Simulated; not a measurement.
# Ce2Sb2, PBE: a self-consistent calculation at fixed positions

Program: an electronic-structure code (development build), plane waves with its own PAW datasets. The cell is a known structure type with other elements put in, at an estimated volume. It was generated, and needn't be a real material.

## Input

Lengths are in Å, energies in eV and positions fractional. Keys for the starting density, mixing and convergence are left out.

```yaml
crystal:
  lattice:
    - [6.34997278, 3.17498639, 3.17498639]
    - [3.17498639, 6.34997278, 3.17498639]
    - [3.17498639, 3.17498639, 6.34997278]
  atoms:
    - { symbol: Ce, position: [0.0, 0.0, 0.0], spin: 1.0 }
    - { symbol: Ce, position: [0.5, 0.5, 0.5], spin: 1.0 }
    - { symbol: Sb, position: [0.25, 0.25, 0.25] }
    - { symbol: Sb, position: [0.75, 0.75, 0.75] }
kpoints:
  mp_grid: { grid: [5, 5, 5], shift: [0.0, 0.0, 0.0] }
magnetization:
  spin_polarized: true
scf:
  occupations: { method: fermi_dirac, width: 0.0442 }
hamiltonian:
  pseudopotentials: { kind: paw }
  xc: pbe
basis:
  ecutwfc: 420
```

## Result

- Free energy: -26124.4318 eV per cell, -6531.1079 eV per atom (its zero depends on the PAW datasets)
- Energy extrapolated to zero smearing: -26124.3980 eV per cell
- Valence electrons: 54
- k-points at the start of the run: 19
- Spin: collinear
- Total spin moment of the cell: about 1.7 μB

Electrons near each atom are the smooth valence density's integral over a sphere (radii in Å: Ce 1.40, Sb 1.40). The spheres may overlap, only waves up to 11 Å⁻¹ are summed, and the values aren't ionic charges. The spin moments are the program's own, from other spheres that don't overlap.

| Atom | Electrons | Spin moment, μB |
|---|---|---|
| Ce 1 | 9.30 | 0.81 |
| Ce 2 | 9.30 | 0.81 |
| Sb 3 | 13.29 | -0.03 |
| Sb 4 | 13.29 | -0.03 |

Long-wave Fourier components of the smooth valence density, as its integral over the cell times exp(-iG·r), in electrons:

| h k l | d, Å | Re | Im |
|---|---|---|---|
| 0 1 1 | 3.666 | -8.62 | 0.00 |
| 1 0 1 | 3.666 | -8.62 | 0.00 |
| 1 1 0 | 3.666 | -8.62 | 0.00 |
| 2 2 2 | 3.666 | -8.62 | 0.00 |
| 2 1 1 | 3.175 | 28.6 | 0.00 |
| 1 1 2 | 3.175 | 28.6 | 0.00 |
| 1 2 1 | 3.175 | 28.6 | 0.00 |
| 3 2 3 | 2.245 | 18.1 | 0.00 |
| 3 3 2 | 2.245 | 18.1 | 0.00 |
| 0 1 -1 | 2.245 | 18.1 | 0.00 |
| 1 0 -1 | 2.245 | 18.1 | 0.00 |
| 1 -1 0 | 2.245 | 18.1 | 0.00 |
| 2 3 3 | 2.245 | 18.1 | 0.00 |
| 3 1 2 | 1.915 | -8.38 | 0.00 |

This state isn't known to be the ground state. An open f shell has many self-consistent states, and a run often ends in a higher one.
